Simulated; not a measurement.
# Zn6NaBiK2, r2SCAN: a self-consistent calculation at fixed positions

Program: an electronic-structure code (development build), plane waves with its own PAW datasets. The cell is a known structure type with other elements put in, then strained and with its atoms displaced. It was generated, and needn't be a real material.

## Input

Lengths are in Å, energies in eV and positions fractional. Keys for the starting density, mixing and convergence are left out.

```yaml
crystal:
  lattice:
    - [-0.01736, 4.632073, 4.672634]
    - [4.635233, 0.011421, 4.643852]
    - [4.630417, 4.598476, 0.016237]
  atoms:
    - { symbol: Zn, position: [0.760559, 0.216997, 0.247612] }
    - { symbol: Zn, position: [0.248356, 0.75307, 0.234882] }
    - { symbol: Zn, position: [0.280383, 0.756778, 0.738081] }
    - { symbol: Zn, position: [0.747843, 0.240088, 0.773498] }
    - { symbol: Zn, position: [0.234311, 0.238778, 0.766545] }
    - { symbol: Zn, position: [0.753452, 0.750896, 0.23277] }
    - { symbol: Na, position: [0.546685, 0.482096, 0.461012] }
    - { symbol: Bi, position: [0.011195, 0.002909, 0.997567] }
    - { symbol: K, position: [0.262812, 0.237928, 0.23666] }
    - { symbol: K, position: [0.746277, 0.741923, 0.737275] }
kpoints:
  mp_grid: { grid: [4, 4, 4], shift: [0.5, 0.0, 0.5] }
magnetization:
  spin_polarized: false
scf:
  occupations: { method: gaussian, width: 0.0671 }
  lower_state_search: "off"
hamiltonian:
  pseudopotentials: { kind: paw }
  xc: r2scan
basis:
  ecutwfc: 500
```

## Result

- Free energy: -36924.7083 eV per cell, -3692.4708 eV per atom (its zero depends on the PAW datasets)
- Energy extrapolated to zero smearing: -36924.7019 eV per cell
- Valence electrons: 114
- k-points at the start of the run: 32
- Spin: not polarised

Electrons near each atom are the smooth valence density's integral over a sphere (radii in Å: Zn 1.40, Na 1.40, Bi 1.40, K 1.40). The spheres may overlap, only waves up to 11 Å⁻¹ are summed, and the values aren't ionic charges.

| Atom | Electrons |
|---|---|
| Zn 1 | 11.64 |
| Zn 2 | 11.56 |
| Zn 3 | 11.34 |
| Zn 4 | 11.48 |
| Zn 5 | 11.62 |
| Zn 6 | 11.36 |
| Na 7 | 9.05 |
| Bi 8 | 14.04 |
| K 9 | 7.91 |
| K 10 | 7.91 |

Long-wave Fourier components of the smooth valence density, as its integral over the cell times exp(-iG·r), in electrons:

| h k l | d, Å | Re | Im |
|---|---|---|---|
| 1 0 0 | 5.381 | 3.31 | 1.72 |
| 1 1 1 | 5.354 | 9.16 | -1.32 |
| 0 1 0 | 5.337 | 8.33 | -0.84 |
| 0 0 1 | 5.329 | 8.25 | -1.84 |
| 1 1 0 | 4.650 | 25.2 | -4.52 |
| 0 1 1 | 4.641 | 25.4 | -1.25 |
| 1 0 1 | 4.609 | 25.6 | -2.28 |
| 2 1 1 | 3.290 | 7.98 | -6.44 |
| 1 0 -1 | 3.289 | 8.11 | -2.37 |
| 1 2 1 | 3.281 | 9.23 | -0.41 |
| 1 -1 0 | 3.278 | 8.50 | -0.17 |
| 1 1 2 | 3.263 | 8.44 | 4.59 |
| 0 1 -1 | 3.258 | 8.78 | -2.10 |
| 2 1 0 | 2.812 | -4.78 | 2.13 |

This state isn't known to be the ground state.
